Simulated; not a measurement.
# C2Rb2Pt, Hartree-Fock: a self-consistent calculation at fixed positions

Program: an electronic-structure code (development build), plane waves with its own PAW datasets. The cell is a known structure type with other elements put in, at an estimated volume. It was generated, and needn't be a real material.

## Input

Lengths are in Å, energies in eV and positions fractional. Keys for the starting density, mixing and convergence are left out.

```yaml
crystal:
  lattice:
    - [2.690803, 4.660606, 0.0]
    - [-2.690803, 4.660606, 0.0]
    - [0.0, 0.0, 5.312002]
  atoms:
    - { symbol: C, position: [0.0, 0.0, 0.3809] }
    - { symbol: C, position: [0.0, 0.0, 0.6191] }
    - { symbol: Rb, position: [0.3333, 0.3334, 0.2775] }
    - { symbol: Rb, position: [0.6667, 0.6666, 0.7225] }
    - { symbol: Pt, position: [0.0, 0.0, 0.0] }
kpoints:
  mp_grid: { grid: [3, 3, 2], shift: [0, 0, 0] }
magnetization:
  spin_polarized: false
scf:
  occupations: { method: fermi_dirac, width: 0.0112 }
hamiltonian:
  pseudopotentials: { kind: paw }
  xc: hf
basis:
  ecutwfc: 420
```

## Result

The hybrid ran on the mesh above. Its free energy and density were then corrected to a 4×4×4 mesh, by adding the change that a PBE run showed between the two meshes.

- Free energy: -19337.9090 eV per cell, -3867.5818 eV per atom (its zero depends on the PAW datasets)
- Valence electrons: 44
- k-points at the start of the run: 8
- Spin: not polarised

Electrons near each atom are the smooth valence density's integral over a sphere (radii in Å: C 1.06, Rb 1.40, Pt 1.40). The spheres may overlap, only waves up to 11 Å⁻¹ are summed, and the values aren't ionic charges.

| Atom | Electrons |
|---|---|
| C 1 | 4.30 |
| C 2 | 4.30 |
| Rb 3 | 7.47 |
| Rb 4 | 7.47 |
| Pt 5 | 17.36 |

Long-wave Fourier components of the smooth valence density, as its integral over the cell times exp(-iG·r), in electrons:

| h k l | d, Å | Re | Im |
|---|---|---|---|
| 0 0 1 | 5.312 | 8.03 | 0.00 |
| 0 1 0 | 4.661 | 15.1 | 0.00 |
| 1 1 0 | 4.661 | 15.1 | 0.00 |
| 1 0 0 | 4.661 | 15.1 | 0.00 |
| 0 1 1 | 3.503 | 0.81 | 0.00 |
| 0 1 -1 | 3.503 | 17.9 | 0.00 |
| 1 1 1 | 3.503 | 17.8 | 0.00 |
| 1 1 -1 | 3.503 | 0.80 | 0.00 |
| 1 0 1 | 3.503 | 0.80 | 0.00 |
| 1 0 -1 | 3.503 | 17.8 | 0.00 |
| 1 2 0 | 2.691 | 20.8 | 0.00 |
| 1 -1 0 | 2.691 | 20.8 | 0.00 |
| 2 1 0 | 2.691 | 20.8 | 0.00 |
| 0 0 2 | 2.656 | 3.68 | 0.00 |

This state isn't known to be the ground state.
